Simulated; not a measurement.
# Se6P2Ag2, PBE: a self-consistent calculation at fixed positions

Program: an electronic-structure code (development build), plane waves with its own PAW datasets. The cell is a known structure type with other elements put in, then strained and with its atoms displaced. It was generated, and needn't be a real material.

## Input

Lengths are in Å, energies in eV and positions fractional. Keys for the starting density, mixing and convergence are left out.

```yaml
crystal:
  lattice:
    - [5.833016, 3.649049, -0.028043]
    - [5.848473, -3.67381, -0.03835]
    - [1.675428, -3.672831, -5.649108]
  atoms:
    - { symbol: Se, position: [0.145306, 0.188507, 0.989832] }
    - { symbol: Se, position: [0.839876, 0.833841, 0.989088] }
    - { symbol: P, position: [0.324126, 0.948968, 0.378575] }
    - { symbol: P, position: [0.684917, 0.047837, 0.600012] }
    - { symbol: Se, position: [0.271545, 0.214169, 0.502728] }
    - { symbol: Se, position: [0.729057, 0.810432, 0.472154] }
    - { symbol: Se, position: [0.264102, 0.686811, 0.601159] }
    - { symbol: Se, position: [0.6951, 0.36531, 0.359463] }
    - { symbol: Ag, position: [0.280181, 0.732554, 0.988988] }
    - { symbol: Ag, position: [0.713923, 0.285534, 0.968354] }
kpoints:
  mp_grid: { grid: [3, 4, 3], shift: [0.0, 0.5, 0.5] }
magnetization:
  spin_polarized: false
scf:
  occupations: { method: fermi_dirac, width: 0.0499 }
  lower_state_search: "off"
hamiltonian:
  pseudopotentials: { kind: paw }
  xc: pbe
basis:
  ecutwfc: 420
```

## Result

- Free energy: -49506.0401 eV per cell, -4950.6040 eV per atom (its zero depends on the PAW datasets)
- Energy extrapolated to zero smearing: -49506.0396 eV per cell
- Valence electrons: 144
- k-points at the start of the run: 18
- Spin: not polarised

Electrons near each atom are the smooth valence density's integral over a sphere (radii in Å: Se 1.40, P 1.39, Ag 1.40). The spheres may overlap, only waves up to 11 Å⁻¹ are summed, and the values aren't ionic charges.

| Atom | Electrons |
|---|---|
| Se 1 | 15.02 |
| Se 2 | 15.02 |
| P 3 | 5.26 |
| P 4 | 5.25 |
| Se 5 | 15.01 |
| Se 6 | 15.13 |
| Se 7 | 15.32 |
| Se 8 | 15.21 |
| Ag 9 | 17.88 |
| Ag 10 | 17.89 |

Long-wave Fourier components of the smooth valence density, as its integral over the cell times exp(-iG·r), in electrons:

| h k l | d, Å | Re | Im |
|---|---|---|---|
| 0 1 1 | 5.794 | -6.28 | -0.35 |
| 1 0 0 | 5.766 | -3.60 | -0.09 |
| 0 0 1 | 5.634 | 7.46 | 1.20 |
| 1 1 0 | 5.592 | 17.7 | 0.29 |
| 0 1 0 | 5.058 | 6.86 | 1.19 |
| 1 0 -1 | 5.056 | 4.19 | -0.47 |
| 1 1 1 | 4.706 | 17.3 | 0.11 |
| 1 -1 -1 | 3.661 | 2.47 | 6.45 |
| 1 1 -1 | 3.496 | 31.0 | -5.84 |
| 0 1 2 | 3.461 | 30.6 | 2.20 |
| 1 0 1 | 3.449 | 29.2 | 5.59 |
| 1 2 1 | 3.442 | -16.4 | -0.53 |
| 2 1 0 | 3.429 | -31.6 | 0.09 |
| 1 -1 -2 | 3.074 | -0.63 | 2.44 |

This state isn't known to be the ground state.
